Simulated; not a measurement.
# Rh8As4, PBE: a self-consistent calculation at fixed positions

Program: an electronic-structure code (development build), plane waves with its own PAW datasets. The cell is a known structure type with other elements put in, at an estimated volume. It was generated, and needn't be a real material.

## Input

Lengths are in Å, energies in eV and positions fractional. Keys for the starting density, mixing and convergence are left out.

```yaml
crystal:
  lattice:
    - [3.24463181, 0.0, 0.0]
    - [1.6223154, -8.42104367, 0.0]
    - [0.0, 0.0, -6.57525329]
  atoms:
    - { symbol: Rh, position: [0.9644, 0.0712, 0.0] }
    - { symbol: Rh, position: [0.0356, 0.9288, 0.5] }
    - { symbol: Rh, position: [0.173, 0.654, 0.893] }
    - { symbol: Rh, position: [0.827, 0.346, 0.393] }
    - { symbol: Rh, position: [0.3276, 0.3448, 0.042] }
    - { symbol: Rh, position: [0.6724, 0.6552, 0.542] }
    - { symbol: Rh, position: [0.5892, 0.8216, 0.1647] }
    - { symbol: Rh, position: [0.4108, 0.1784, 0.6647] }
    - { symbol: As, position: [0.5567, 0.8866, 0.8116] }
    - { symbol: As, position: [0.4433, 0.1134, 0.3116] }
    - { symbol: As, position: [0.2073, 0.5854, 0.2744] }
    - { symbol: As, position: [0.7927, 0.4146, 0.7744] }
kpoints:
  mp_grid: { grid: [6, 2, 3], shift: [0.0, 0.0, 0.5] }
magnetization:
  spin_polarized: false
scf:
  occupations: { method: fermi_dirac }
hamiltonian:
  pseudopotentials: { kind: paw }
  xc: pbe
basis:
  ecutwfc: 420
```

## Result

- Free energy: -70650.1792 eV per cell, -5887.5149 eV per atom (its zero depends on the PAW datasets)
- Energy extrapolated to zero smearing: -70649.9744 eV per cell
- Valence electrons: 196
- k-points at the start of the run: 16
- Spin: not polarised

Electrons near each atom are the smooth valence density's integral over a sphere (radii in Å: Rh 1.40, As 1.40). The spheres may overlap, only waves up to 11 Å⁻¹ are summed, and the values aren't ionic charges.

| Atom | Electrons |
|---|---|
| Rh 1 | 16.30 |
| Rh 2 | 16.30 |
| Rh 3 | 16.34 |
| Rh 4 | 16.34 |
| Rh 5 | 16.43 |
| Rh 6 | 16.43 |
| Rh 7 | 16.36 |
| Rh 8 | 16.36 |
| As 9 | 14.47 |
| As 10 | 14.47 |
| As 11 | 14.35 |
| As 12 | 14.35 |

Long-wave Fourier components of the smooth valence density, as the integral over the cell of the density times exp(-iG·r), in electrons:

| h k l | d, Å | Re | Im |
|---|---|---|---|
| 0 1 0 | 8.421 | 3.73 | 0.00 |
| 0 1 1 | 5.183 | -1.23 | 0.66 |
| 0 1 -1 | 5.183 | 1.23 | 0.66 |
| 0 2 0 | 4.210 | -4.35 | 0.00 |
| 0 2 1 | 3.546 | -3.04 | 6.04 |
| 0 2 -1 | 3.546 | 3.04 | 6.04 |
| 0 0 2 | 3.288 | 1.92 | 11.8 |
| 1 0 0 | 3.186 | -11.0 | 0.00 |
| 1 1 0 | 3.186 | -11.0 | 0.00 |
| 0 1 2 | 3.062 | 7.38 | -8.73 |
| 0 1 -2 | 3.062 | 7.38 | 8.73 |
| 1 0 1 | 2.867 | -8.71 | -16.2 |
| 1 0 -1 | 2.867 | 8.71 | -16.2 |
| 1 1 1 | 2.867 | 8.71 | 16.2 |

This state isn't known to be the ground state.
